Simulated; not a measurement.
# NaCl6YCs2, a composed functional: a self-consistent calculation at fixed positions

Program: an electronic-structure code (development build), plane waves with its own PAW datasets. The cell is a known structure type with other elements put in, then strained and with its atoms displaced. It was generated, and needn't be a real material.

## Input

Lengths are in Å, energies in eV and positions fractional. Keys for the starting density, mixing and convergence are left out.

```yaml
crystal:
  lattice:
    - [-0.284585, 5.487082, 5.610631]
    - [5.122238, 0.055876, 5.270169]
    - [5.173648, 5.19803, 0.004466]
  atoms:
    - { symbol: Na, position: [0.513578, 0.494976, 0.491663] }
    - { symbol: Cl, position: [0.754373, 0.242857, 0.250694] }
    - { symbol: Cl, position: [0.248184, 0.754217, 0.248375] }
    - { symbol: Cl, position: [0.234663, 0.756286, 0.759209] }
    - { symbol: Cl, position: [0.75175, 0.254754, 0.743279] }
    - { symbol: Cl, position: [0.243632, 0.244216, 0.754064] }
    - { symbol: Cl, position: [0.7577, 0.759179, 0.23892] }
    - { symbol: "Y", position: [0.99871, 0.995309, 0.002421] }
    - { symbol: Cs, position: [0.248398, 0.243257, 0.261226] }
    - { symbol: Cs, position: [0.744359, 0.753045, 0.75884] }
kpoints:
  mp_grid: { grid: [3, 3, 3], shift: [0.0, 0.0, 0.0] }
magnetization:
  spin_polarized: false
scf:
  occupations: { method: fermi_dirac }
  lower_state_search: "off"
hamiltonian:
  pseudopotentials: { kind: paw }
  xc:
    exchange: { pbe: { weight: 1.0, kappa: 0.887, mu: 0.1094 } }
    correlation: pbe
basis:
  ecutwfc: 420
```

## Result

- Free energy: -22722.5907 eV per cell, -2272.2591 eV per atom (its zero depends on the PAW datasets)
- Energy extrapolated to zero smearing: -22722.5907 eV per cell
- Valence electrons: 80
- k-points at the start of the run: 14
- Spin: not polarised

Electrons near each atom are the smooth valence density's integral over a sphere (radii in Å: Na 1.40, Cl 1.28, Y 1.40, Cs 1.40). The spheres may overlap, only waves up to 11 Å⁻¹ are summed, and the values aren't ionic charges.

| Atom | Electrons |
|---|---|
| Na 1 | 8.33 |
| Cl 2 | 6.24 |
| Cl 3 | 6.22 |
| Cl 4 | 6.24 |
| Cl 5 | 6.22 |
| Cl 6 | 6.21 |
| Cl 7 | 6.23 |
| Y 8 | 8.85 |
| Cs 9 | 6.68 |
| Cs 10 | 6.68 |

Long-wave Fourier components of the smooth valence density, as its integral over the cell times exp(-iG·r), in electrons:

| h k l | d, Å | Re | Im |
|---|---|---|---|
| 1 0 0 | 6.524 | 2.06 | 0.78 |
| 1 1 1 | 6.077 | 1.03 | 0.19 |
| 0 0 1 | 6.072 | 1.21 | -0.53 |
| 0 1 0 | 6.001 | 2.03 | -0.04 |
| 1 1 0 | 5.422 | 15.4 | -0.26 |
| 1 0 1 | 5.303 | 15.3 | 0.11 |
| 0 1 1 | 5.279 | 15.3 | 1.85 |
| 2 1 1 | 3.915 | 13.4 | -0.11 |
| 1 0 -1 | 3.902 | 13.4 | -0.69 |
| 1 -1 0 | 3.821 | 13.2 | -1.41 |
| 0 1 -1 | 3.679 | 12.9 | 1.87 |
| 1 2 1 | 3.673 | 12.9 | 0.10 |
| 1 1 2 | 3.667 | 12.8 | -0.08 |
| 2 1 0 | 3.385 | -1.31 | 1.31 |

This state isn't known to be the ground state.
